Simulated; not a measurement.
# LuBe3B2, PBE: a self-consistent calculation at fixed positions

Program: an electronic-structure code (development build), plane waves with its own PAW datasets. The cell is a crystal's, with a point defect. It was generated, and needn't be a real material.

## Input

Lengths are in Å, energies in eV and positions fractional. Keys for the starting density, mixing and convergence are left out.

```yaml
crystal:
  lattice:
    - [4.724254, -0.018035, 0.007348]
    - [-2.377746, 4.058099, -0.014074]
    - [0.004497, -0.007349, 2.841887]
  atoms:
    - { symbol: Lu, position: [0.045142, 0.02971, 0.035764] }
    - { symbol: Be, position: [0.375028, 0.731095, 0.07797] }
    - { symbol: B, position: [0.639215, 0.339605, 0.037759] }
    - { symbol: Be, position: [0.460999, 0.981026, 0.475771] }
    - { symbol: Be, position: [0.51636, 0.52486, 0.510046] }
    - { symbol: B, position: [0.012383, 0.532186, 0.438915] }
kpoints:
  mp_grid: { grid: [5, 5, 6], shift: [0.5, 0.0, 0.5] }
magnetization:
  spin_polarized: false
scf:
  occupations: { method: fermi_dirac }
  lower_state_search: "off"
hamiltonian:
  pseudopotentials: { kind: paw }
  xc: pbe
basis:
  ecutwfc: 420
```

## Result

- Free energy: -15319.2391 eV per cell, -2553.2065 eV per atom (its zero depends on the PAW datasets)
- Energy extrapolated to zero smearing: -15319.2103 eV per cell
- Valence electrons: 37
- k-points at the start of the run: 75
- Spin: not polarised

Electrons near each atom are the smooth valence density's integral over a sphere (radii in Å: Lu 1.40, Be 1.31, B 1.15). The spheres may overlap, only waves up to 11 Å⁻¹ are summed, and the values aren't ionic charges.

| Atom | Electrons |
|---|---|
| Lu 1 | 23.39 |
| Be 2 | 3.01 |
| B 3 | 2.99 |
| Be 4 | 2.98 |
| Be 5 | 2.74 |
| B 6 | 2.87 |

Long-wave Fourier components of the smooth valence density, as its integral over the cell times exp(-iG·r), in electrons:

| h k l | d, Å | Re | Im |
|---|---|---|---|
| 1 -1 0 | 4.094 | 16.7 | -3.32 |
| 1 0 0 | 4.067 | 16.9 | -5.23 |
| 0 1 0 | 4.049 | 16.6 | -3.57 |
| 0 0 1 | 2.842 | 15.6 | -5.04 |
| 2 -1 0 | 2.362 | 13.7 | -4.95 |
| 1 -2 0 | 2.352 | 15.7 | 1.96 |
| 1 -1 1 | 2.340 | 14.0 | -4.47 |
| 1 1 0 | 2.336 | 13.1 | -6.55 |
| 0 1 -1 | 2.332 | 14.6 | -0.56 |
| 1 0 1 | 2.330 | 11.7 | -6.46 |
| 1 0 -1 | 2.329 | 13.5 | -0.27 |
| 1 -1 -1 | 2.329 | 14.8 | 0.70 |
| 0 1 1 | 2.321 | 13.5 | -6.06 |
| 2 -2 0 | 2.047 | 12.8 | -2.15 |

This state isn't known to be the ground state.
